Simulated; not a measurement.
# O2Fe2, a composed functional: a self-consistent calculation at fixed positions

Program: an electronic-structure code (development build), plane waves with its own PAW datasets. The cell is a known structure type with other elements put in, at an estimated volume. It was generated, and needn't be a real material.

## Input

Lengths are in Å, energies in eV and positions fractional. Keys for the starting density, mixing and convergence are left out.

```yaml
crystal:
  lattice:
    - [2.899375, 0.0, 0.0]
    - [0.0, 2.899375, 0.0]
    - [0.0, 0.0, 5.097908]
  atoms:
    - { symbol: O, position: [0.0, 0.0, 0.25], spin: 0.0 }
    - { symbol: O, position: [0.0, 0.0, 0.75], spin: 0.0 }
    - { symbol: Fe, position: [0.5, 0.0, 0.0], spin: 4.0 }
    - { symbol: Fe, position: [0.0, 0.5, 0.5], spin: 4.0 }
kpoints:
  mp_grid: { grid: [6, 6, 4], shift: [0.5, 0.5, 0.5] }
magnetization:
  spin_polarized: true
scf:
  occupations: { method: fermi_dirac }
hamiltonian:
  pseudopotentials: { kind: paw }
  xc: { exchange: r2scan, correlation: pbesol }
basis:
  ecutwfc: 500
```

## Result

- Free energy: -10119.8008 eV per cell, -2529.9502 eV per atom (its zero depends on the PAW datasets)
- Energy extrapolated to zero smearing: -10119.7750 eV per cell
- Valence electrons: 44
- k-points at the start of the run: 72 (the crystal's symmetry wasn't imposed)
- Spin: collinear
- Total spin moment of the cell: about 0.0 μB

Electrons near each atom are the smooth valence density's integral over a sphere (radii in Å: O 0.95, Fe 1.40). The spheres may overlap, only waves up to 11 Å⁻¹ are summed, and the values aren't ionic charges. The spin moments are the program's own, from other spheres that don't overlap.

| Atom | Electrons | Spin moment, μB |
|---|---|---|
| O 1 | 5.87 | 0.00 |
| O 2 | 5.87 | 0.00 |
| Fe 3 | 16.11 | -3.24 |
| Fe 4 | 16.11 | 3.24 |

Long-wave Fourier components of the smooth valence density, as its integral over the cell times exp(-iG·r), in electrons:

| h k l | d, Å | Re | Im |
|---|---|---|---|
| 0 1 0 | 2.899 | 8.70 | 0.00 |
| 1 0 0 | 2.899 | 8.70 | 0.00 |
| 0 0 2 | 2.549 | 12.5 | 0.00 |
| 0 1 1 | 2.520 | 20.3 | 0.00 |
| 0 1 -1 | 2.520 | 20.3 | 0.00 |
| 1 0 1 | 2.520 | -20.3 | 0.00 |
| 1 0 -1 | 2.520 | -20.3 | 0.00 |
| 1 1 0 | 2.050 | -10.9 | 0.00 |
| 1 -1 0 | 2.050 | -10.9 | 0.00 |
| 0 1 2 | 1.914 | -5.85 | 0.00 |
| 0 1 -2 | 1.914 | -5.85 | 0.00 |
| 1 0 2 | 1.914 | -5.85 | 0.00 |
| 1 0 -2 | 1.914 | -5.85 | 0.00 |
| 1 1 2 | 1.597 | -17.3 | 0.00 |

This state isn't known to be the ground state.
